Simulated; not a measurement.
# AlO2Cu, r2SCAN: a self-consistent calculation at fixed positions

Program: an electronic-structure code (development build), plane waves with its own PAW datasets. The cell matches entry 1537362 of the Crystallography Open Database, at 0.977 times its volume per atom.

## Input

Lengths are in Å, energies in eV and positions fractional. Keys for the starting density, mixing and convergence are left out.

```yaml
crystal:
  lattice:
    - [5.8513215, 0.0, 0.0]
    - [5.16160789, 2.75604586, 0.0]
    - [5.16160789, 1.29171693, 2.43459038]
  atoms:
    - { symbol: Al, position: [0.5, 0.5, 0.5] }
    - { symbol: O, position: [0.12, 0.12, 0.12] }
    - { symbol: O, position: [0.88, 0.88, 0.88] }
    - { symbol: Cu, position: [0.0, 0.0, 0.0] }
kpoints:
  mp_grid: { grid: [7, 7, 7], shift: [0.0, 0.0, 0.0] }
magnetization:
  spin_polarized: false
scf:
  occupations: { method: tetrahedron }
  lower_state_search: "off"
hamiltonian:
  pseudopotentials: { kind: paw }
  xc: r2scan
basis:
  ecutwfc: 500
```

## Result

- Free energy: -8311.7460 eV per cell, -2077.9365 eV per atom (its zero depends on the PAW datasets)
- Valence electrons: 34
- k-points at the start of the run: 44
- Spin: not polarised

Electrons near each atom are the smooth valence density's integral over a sphere (radii in Å: Al 1.40, O 0.95, Cu 1.40). The spheres may overlap, only waves up to 11 Å⁻¹ are summed, and the values aren't ionic charges.

| Atom | Electrons |
|---|---|
| Al 1 | 5.04 |
| O 2 | 5.97 |
| O 3 | 5.97 |
| Cu 4 | 18.46 |

Long-wave Fourier components of the smooth valence density, as its integral over the cell times exp(-iG·r), in electrons:

| h k l | d, Å | Re | Im |
|---|---|---|---|
| 1 1 1 | 5.617 | 8.44 | 0.00 |
| 2 2 2 | 2.808 | 12.9 | 0.00 |
| 0 0 1 | 2.435 | 18.6 | 0.00 |
| 0 1 0 | 2.435 | 18.6 | 0.00 |
| 1 0 0 | 2.435 | 18.6 | 0.00 |
| 1 1 0 | 2.362 | 13.4 | 0.00 |
| 1 0 1 | 2.362 | 13.4 | 0.00 |
| 0 1 1 | 2.362 | 13.4 | 0.00 |
| 1 1 2 | 2.125 | 5.28 | 0.00 |
| 1 2 1 | 2.125 | 5.28 | 0.00 |
| 2 1 1 | 2.125 | 5.28 | 0.00 |
| 2 1 2 | 1.987 | 6.48 | 0.00 |
| 2 2 1 | 1.987 | 6.48 | 0.00 |
| 1 2 2 | 1.987 | 6.48 | 0.00 |

This state isn't known to be the ground state.
